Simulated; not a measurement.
# Cs2Mn2Cl6, PBE: a self-consistent calculation at fixed positions

Program: an electronic-structure code (development build), plane waves with its own PAW datasets. The cell is a known structure type with other elements put in, then strained and with its atoms displaced. It was generated, and needn't be a real material.

## Input

Lengths are in Å, energies in eV and positions fractional. Keys for the starting density, mixing and convergence are left out.

```yaml
crystal:
  lattice:
    - [3.61914, 6.262796, 0.011151]
    - [-3.546625, 6.22093, 0.008338]
    - [0.002413, 0.009652, 6.10751]
  atoms:
    - { symbol: Cs, position: [0.331554, 0.335991, 0.762126] }
    - { symbol: Cs, position: [0.675695, 0.659666, 0.270052] }
    - { symbol: Mn, position: [0.990358, 0.00735, 0.013102] }
    - { symbol: Mn, position: [0.006802, 0.993938, 0.496231] }
    - { symbol: Cl, position: [0.158877, 0.696941, 0.287121] }
    - { symbol: Cl, position: [0.311886, 0.842445, 0.777084] }
    - { symbol: Cl, position: [0.148713, 0.150223, 0.26098] }
    - { symbol: Cl, position: [0.842698, 0.311235, 0.802768] }
    - { symbol: Cl, position: [0.681933, 0.167193, 0.290105] }
    - { symbol: Cl, position: [0.853075, 0.83447, 0.777264] }
kpoints:
  mp_grid: { grid: [3, 3, 3], shift: [0.5, 0.0, 0.5] }
magnetization:
  spin_polarized: false
scf:
  occupations: { method: gaussian, width: 0.1158 }
  lower_state_search: "off"
hamiltonian:
  pseudopotentials: { kind: paw }
  xc: pbe
basis:
  ecutwfc: 420
```

## Result

- Free energy: -25626.6891 eV per cell, -2562.6689 eV per atom (its zero depends on the PAW datasets)
- Energy extrapolated to zero smearing: -25626.6511 eV per cell
- Valence electrons: 90
- k-points at the start of the run: 14
- Spin: not polarised

Electrons near each atom are the smooth valence density's integral over a sphere (radii in Å: Cs 1.40, Mn 1.40, Cl 1.28). The spheres may overlap, only waves up to 11 Å⁻¹ are summed, and the values aren't ionic charges.

| Atom | Electrons |
|---|---|
| Cs 1 | 6.68 |
| Cs 2 | 6.69 |
| Mn 3 | 14.38 |
| Mn 4 | 14.39 |
| Cl 5 | 6.27 |
| Cl 6 | 6.20 |
| Cl 7 | 6.25 |
| Cl 8 | 6.25 |
| Cl 9 | 6.22 |
| Cl 10 | 6.21 |

Long-wave Fourier components of the smooth valence density, as its integral over the cell times exp(-iG·r), in electrons:

| h k l | d, Å | Re | Im |
|---|---|---|---|
| 1 0 0 | 6.246 | 29.7 | 0.25 |
| 1 1 0 | 6.242 | 30.2 | -0.28 |
| 0 1 0 | 6.183 | 28.6 | 0.05 |
| 0 0 1 | 6.107 | 0.34 | -1.49 |
| 1 1 1 | 4.372 | -2.46 | -3.80 |
| 1 0 1 | 4.372 | 2.79 | 0.35 |
| 1 0 -1 | 4.362 | -1.09 | 3.19 |
| 1 1 -1 | 4.358 | 2.11 | 0.20 |
| 0 1 1 | 4.347 | 0.80 | -3.24 |
| 0 1 -1 | 4.343 | -0.92 | -0.17 |
| 2 1 0 | 3.617 | 22.6 | -0.65 |
| 1 -1 0 | 3.583 | 22.2 | -1.08 |
| 1 2 0 | 3.580 | 22.6 | -0.60 |
| 2 0 0 | 3.123 | 7.33 | 0.37 |

This state isn't known to be the ground state.
